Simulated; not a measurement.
# Ni6FeF8, r2SCAN: a self-consistent calculation at fixed positions

Program: an electronic-structure code (development build), plane waves with its own PAW datasets. The cell is a known structure type with other elements put in, then strained and with its atoms displaced. It was generated, and needn't be a real material.

## Input

Lengths are in Å, energies in eV and positions fractional. Keys for the starting density, mixing and convergence are left out.

```yaml
crystal:
  lattice:
    - [-0.000123, 4.31193, 4.332363]
    - [4.353603, -0.040486, 4.372726]
    - [4.389095, 4.387784, -0.075978]
  atoms:
    - { symbol: Ni, position: [0.468508, 0.996662, 0.021076] }
    - { symbol: Ni, position: [0.5035, 0.998302, 0.492534] }
    - { symbol: Ni, position: [0.005143, 0.508062, 0.501145] }
    - { symbol: Ni, position: [0.01034, 0.485488, 0.994954] }
    - { symbol: Ni, position: [0.499418, 0.505144, 0.989049] }
    - { symbol: Ni, position: [0.001263, 0.97596, 0.509303] }
    - { symbol: Fe, position: [0.989673, 0.992857, 0.028315] }
    - { symbol: F, position: [0.235197, 0.233031, 0.259417] }
    - { symbol: F, position: [0.76112, 0.748115, 0.74968] }
    - { symbol: F, position: [0.759806, 0.240637, 0.238823] }
    - { symbol: F, position: [0.242086, 0.787485, 0.21451] }
    - { symbol: F, position: [0.218504, 0.764045, 0.783149] }
    - { symbol: F, position: [0.787139, 0.214063, 0.770248] }
    - { symbol: F, position: [0.212259, 0.236819, 0.79396] }
    - { symbol: F, position: [0.753077, 0.782397, 0.227885] }
kpoints:
  mp_grid: { grid: [4, 4, 4], shift: [0.5, 0.0, 0.0] }
magnetization:
  spin_polarized: false
scf:
  occupations: { method: fermi_dirac }
  lower_state_search: "off"
hamiltonian:
  pseudopotentials: { kind: paw }
  xc: r2scan
basis:
  ecutwfc: 500
```

## Result

- Free energy: -46022.3579 eV per cell, -3068.1572 eV per atom (its zero depends on the PAW datasets)
- Energy extrapolated to zero smearing: -46022.0057 eV per cell
- Valence electrons: 180
- k-points at the start of the run: 32
- Spin: not polarised

Electrons near each atom are the smooth valence density's integral over a sphere (radii in Å: Ni 1.38, Fe 1.40, F 0.96). The spheres may overlap, only waves up to 11 Å⁻¹ are summed, and the values aren't ionic charges.

| Atom | Electrons |
|---|---|
| Ni 1 | 17.55 |
| Ni 2 | 17.26 |
| Ni 3 | 17.23 |
| Ni 4 | 17.45 |
| Ni 5 | 17.25 |
| Ni 6 | 17.39 |
| Fe 7 | 16.05 |
| F 8 | 6.74 |
| F 9 | 6.75 |
| F 10 | 6.74 |
| F 11 | 6.79 |
| F 12 | 6.73 |
| F 13 | 6.71 |
| F 14 | 6.75 |
| F 15 | 6.74 |

Long-wave Fourier components of the smooth valence density, as its integral over the cell times exp(-iG·r), in electrons:

| h k l | d, Å | Re | Im |
|---|---|---|---|
| 0 0 1 | 5.126 | 19.7 | -2.84 |
| 0 1 0 | 5.071 | 20.0 | 3.29 |
| 1 0 0 | 5.009 | 20.2 | -3.47 |
| 1 1 1 | 5.009 | 15.6 | -4.95 |
| 1 1 0 | 4.389 | -17.1 | -1.04 |
| 0 1 1 | 4.371 | -17.6 | -9.62 |
| 1 0 1 | 4.369 | -17.1 | -0.93 |
| 0 1 -1 | 3.138 | -14.7 | 4.29 |
| 1 0 -1 | 3.110 | -14.6 | -7.84 |
| 1 1 2 | 3.102 | -15.8 | -1.25 |
| 1 2 1 | 3.085 | -15.5 | 1.26 |
| 1 -1 0 | 3.078 | -14.9 | -0.21 |
| 2 1 1 | 3.056 | -16.2 | 2.08 |
| 1 1 -1 | 2.672 | 12.6 | -7.49 |

This state isn't known to be the ground state.
